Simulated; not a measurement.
# Ti2O4, r2SCAN: a self-consistent calculation at fixed positions

Program: an electronic-structure code (development build), plane waves with its own PAW datasets. The cell is strained, with displaced atoms. It was generated, and needn't be a real material.

## Input

Lengths are in Å, energies in eV and positions fractional. Keys for the starting density, mixing and convergence are left out.

```yaml
crystal:
  lattice:
    - [-1.97362014, 1.89046698, 4.83611245]
    - [1.9415851, -2.02386596, 4.87640221]
    - [2.02454989, 2.07479571, -4.88913539]
  atoms:
    - { symbol: Ti, position: [0.00137435, 0.00373483, 0.00898086] }
    - { symbol: Ti, position: [0.75521975, 0.25301161, 0.5090249] }
    - { symbol: O, position: [0.17880011, 0.17336809, 0.99956023] }
    - { symbol: O, position: [0.9280928, 0.43393993, 0.50941351] }
    - { symbol: O, position: [0.57383639, 0.06990498, 0.50102297] }
    - { symbol: O, position: [0.82155556, 0.82271874, 0.00142431] }
kpoints:
  mp_grid: { grid: [5, 5, 6], shift: [0.5, 0.0, 0.5] }
magnetization:
  spin_polarized: false
scf:
  occupations: { method: gaussian, width: 0.0694 }
  lower_state_search: "off"
hamiltonian:
  pseudopotentials: { kind: paw }
  xc: r2scan
basis:
  ecutwfc: 500
```

## Result

- Free energy: -7288.8207 eV per cell, -1214.8035 eV per atom (its zero depends on the PAW datasets)
- Energy extrapolated to zero smearing: -7288.8207 eV per cell
- Valence electrons: 48
- k-points at the start of the run: 75
- Spin: not polarised

Electrons near each atom are the smooth valence density's integral over a sphere (radii in Å: Ti 1.40, O 0.95). The spheres may overlap, only waves up to 11 Å⁻¹ are summed, and the values aren't ionic charges.

| Atom | Electrons |
|---|---|
| Ti 1 | 12.36 |
| Ti 2 | 12.36 |
| O 3 | 5.84 |
| O 4 | 5.86 |
| O 5 | 5.84 |
| O 6 | 5.86 |

Long-wave Fourier components of the smooth valence density, as its integral over the cell times exp(-iG·r), in electrons:

| h k l | d, Å | Re | Im |
|---|---|---|---|
| 1 1 -1 | 4.855 | 0.00 | 0.18 |
| 0 1 -1 | 3.704 | 12.3 | 12.9 |
| 1 0 -1 | 3.679 | 12.8 | -12.4 |
| 0 1 0 | 3.663 | 12.5 | -12.4 |
| 1 0 0 | 3.635 | 12.7 | 12.4 |
| 0 0 1 | 2.840 | 0.01 | 0.25 |
| 1 2 -2 | 2.541 | -1.76 | 1.84 |
| 2 1 -2 | 2.515 | -1.55 | -1.43 |
| 1 2 -1 | 2.500 | -1.60 | -1.84 |
| 1 1 -2 | 2.477 | 2.67 | 0.56 |
| 2 1 -1 | 2.474 | -1.90 | 1.68 |
| 2 2 -2 | 2.427 | 7.80 | 0.23 |
| 1 1 0 | 2.426 | 2.39 | -0.47 |
| 0 2 -1 | 2.420 | 2.49 | 0.00 |

This state isn't known to be the ground state.
